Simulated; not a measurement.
# Ho2BaNiO5, PBE: a self-consistent calculation at fixed positions

Program: an electronic-structure code (development build), plane waves with its own PAW datasets. The cell matches entry 1006064 of the Crystallography Open Database, at 1.042 times its volume per atom.

## Input

Lengths are in Å, energies in eV and positions fractional. Keys for the starting density, mixing and convergence are left out.

```yaml
crystal:
  lattice:
    - [0.0, 5.810275, 0.0]
    - [3.805858, 0.0, 0.0]
    - [1.902929, 2.905138, -5.712811]
  atoms:
    - { symbol: Ho, position: [0.2025, 0.7025, 0.595] }
    - { symbol: Ho, position: [0.7975, 0.2975, 0.405] }
    - { symbol: Ba, position: [0.5, 0.5, 0.0] }
    - { symbol: Ni, position: [0.0, 0.0, 0.0] }
    - { symbol: O, position: [0.3909, 0.1495, 0.701] }
    - { symbol: O, position: [0.9081, 0.1495, 0.701] }
    - { symbol: O, position: [0.6091, 0.8505, 0.299] }
    - { symbol: O, position: [0.0919, 0.8505, 0.299] }
    - { symbol: O, position: [0.0, 0.5, 0.0] }
kpoints:
  mp_grid: { grid: [4, 5, 3], shift: [0.5, 0.0, 0.5] }
magnetization:
  spin_polarized: false
scf:
  occupations: { method: fermi_dirac }
  lower_state_search: "off"
hamiltonian:
  pseudopotentials: { kind: paw }
  xc: pbe
basis:
  ecutwfc: 420
```

## Result

- Free energy: -37269.8878 eV per cell, -4141.0986 eV per atom (its zero depends on the PAW datasets)
- Energy extrapolated to zero smearing: -37269.1791 eV per cell
- Valence electrons: 100
- k-points at the start of the run: 30
- Spin: not polarised

Electrons near each atom are the smooth valence density's integral over a sphere (radii in Å: Ho 1.40, Ba 1.40, Ni 1.38, O 0.95). The spheres may overlap, only waves up to 11 Å⁻¹ are summed, and the values aren't ionic charges.

| Atom | Electrons |
|---|---|
| Ho 1 | 19.05 |
| Ho 2 | 19.05 |
| Ba 3 | 7.36 |
| Ni 4 | 17.90 |
| O 5 | 5.62 |
| O 6 | 5.62 |
| O 7 | 5.62 |
| O 8 | 5.62 |
| O 9 | 5.73 |

Long-wave Fourier components of the smooth valence density, as its integral over the cell times exp(-iG·r), in electrons:

| h k l | d, Å | Re | Im |
|---|---|---|---|
| 0 0 1 | 5.713 | -7.64 | 0.00 |
| 1 0 0 | 5.179 | 26.1 | 0.00 |
| 1 0 1 | 5.179 | 26.0 | 0.00 |
| 0 1 0 | 3.611 | 7.94 | 0.00 |
| 0 1 1 | 3.611 | 7.94 | 0.00 |
| 1 0 2 | 3.185 | -8.30 | 0.00 |
| 1 0 -1 | 3.185 | -8.30 | 0.00 |
| 1 1 1 | 3.184 | -14.3 | 0.00 |
| 1 -1 0 | 3.184 | -14.3 | 0.00 |
| 2 0 1 | 2.905 | 29.7 | 0.00 |
| 0 0 2 | 2.856 | 16.0 | 0.00 |
| 1 1 0 | 2.781 | 32.7 | 0.00 |
| 1 1 2 | 2.781 | 32.7 | 0.00 |
| 1 -1 1 | 2.781 | 32.7 | 0.00 |

This state isn't known to be the ground state.
